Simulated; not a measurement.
# Al2H8Sm2, PBE: a self-consistent calculation at fixed positions

Program: an electronic-structure code (development build), plane waves with its own PAW datasets. The cell is a known structure type with other elements put in, then strained and with its atoms displaced. It was generated, and needn't be a real material.

## Input

Lengths are in Å, energies in eV and positions fractional. Keys for the starting density, mixing and convergence are left out.

```yaml
crystal:
  lattice:
    - [-0.045596, 5.146304, -0.039305]
    - [5.092949, -0.045596, -0.014996]
    - [2.540311, 2.593952, -5.760805]
  atoms:
    - { symbol: Al, position: [0.906653, 0.637241, 0.749843] }
    - { symbol: Al, position: [0.15177, 0.366984, 0.226554] }
    - { symbol: H, position: [0.647972, 0.329685, 0.909609] }
    - { symbol: H, position: [0.811257, 0.431035, 0.423103] }
    - { symbol: H, position: [0.947863, 0.777584, 0.899676] }
    - { symbol: H, position: [0.272368, 0.127088, 0.41202] }
    - { symbol: H, position: [0.356462, 0.680756, 0.09094] }
    - { symbol: H, position: [0.204069, 0.570363, 0.585833] }
    - { symbol: H, position: [0.068847, 0.244623, 0.078173] }
    - { symbol: H, position: [0.726591, 0.836103, 0.593914] }
    - { symbol: Sm, position: [0.395016, 0.127921, 0.744682] }
    - { symbol: Sm, position: [0.580554, 0.868651, 0.273375] }
kpoints:
  mp_grid: { grid: [4, 4, 3], shift: [0.5, 0.5, 0.5] }
magnetization:
  spin_polarized: false
scf:
  occupations: { method: fermi_dirac }
  lower_state_search: "off"
hamiltonian:
  pseudopotentials: { kind: paw }
  xc: pbe
basis:
  ecutwfc: 420
```

## Result

- Free energy: -17683.2814 eV per cell, -1473.6068 eV per atom (its zero depends on the PAW datasets)
- Energy extrapolated to zero smearing: -17682.5008 eV per cell
- Valence electrons: 46
- k-points at the start of the run: 24
- Spin: not polarised

Electrons near each atom are the smooth valence density's integral over a sphere (radii in Å: Al 1.40, H 0.66, Sm 1.40). The spheres may overlap, only waves up to 11 Å⁻¹ are summed, and the values aren't ionic charges.

| Atom | Electrons |
|---|---|
| Al 1 | 2.42 |
| Al 2 | 2.35 |
| H 3 | 0.67 |
| H 4 | 0.65 |
| H 5 | 0.73 |
| H 6 | 0.68 |
| H 7 | 0.71 |
| H 8 | 0.71 |
| H 9 | 0.71 |
| H 10 | 0.67 |
| Sm 11 | 13.70 |
| Sm 12 | 13.73 |

Long-wave Fourier components of the smooth valence density, as its integral over the cell times exp(-iG·r), in electrons:

| h k l | d, Å | Re | Im |
|---|---|---|---|
| 0 0 1 | 5.733 | -2.18 | 0.34 |
| 1 0 1 | 4.721 | 12.0 | 0.56 |
| 1 0 0 | 4.668 | -17.0 | -2.06 |
| 0 1 1 | 4.664 | 12.2 | -1.09 |
| 0 1 0 | 4.644 | 13.3 | 0.36 |
| 1 -1 0 | 3.652 | -3.46 | -0.37 |
| 1 1 1 | 3.587 | -3.37 | 0.12 |
| 1 0 2 | 3.091 | 11.0 | -0.34 |
| 1 -1 1 | 3.089 | 19.3 | 0.33 |
| 1 -1 -1 | 3.071 | -18.3 | -1.88 |
| 0 1 2 | 3.066 | -12.8 | 1.54 |
| 1 1 2 | 3.062 | 19.0 | -0.68 |
| 0 1 -1 | 3.048 | -12.1 | -1.10 |
| 1 0 -1 | 3.046 | -6.30 | -1.48 |

This state isn't known to be the ground state.
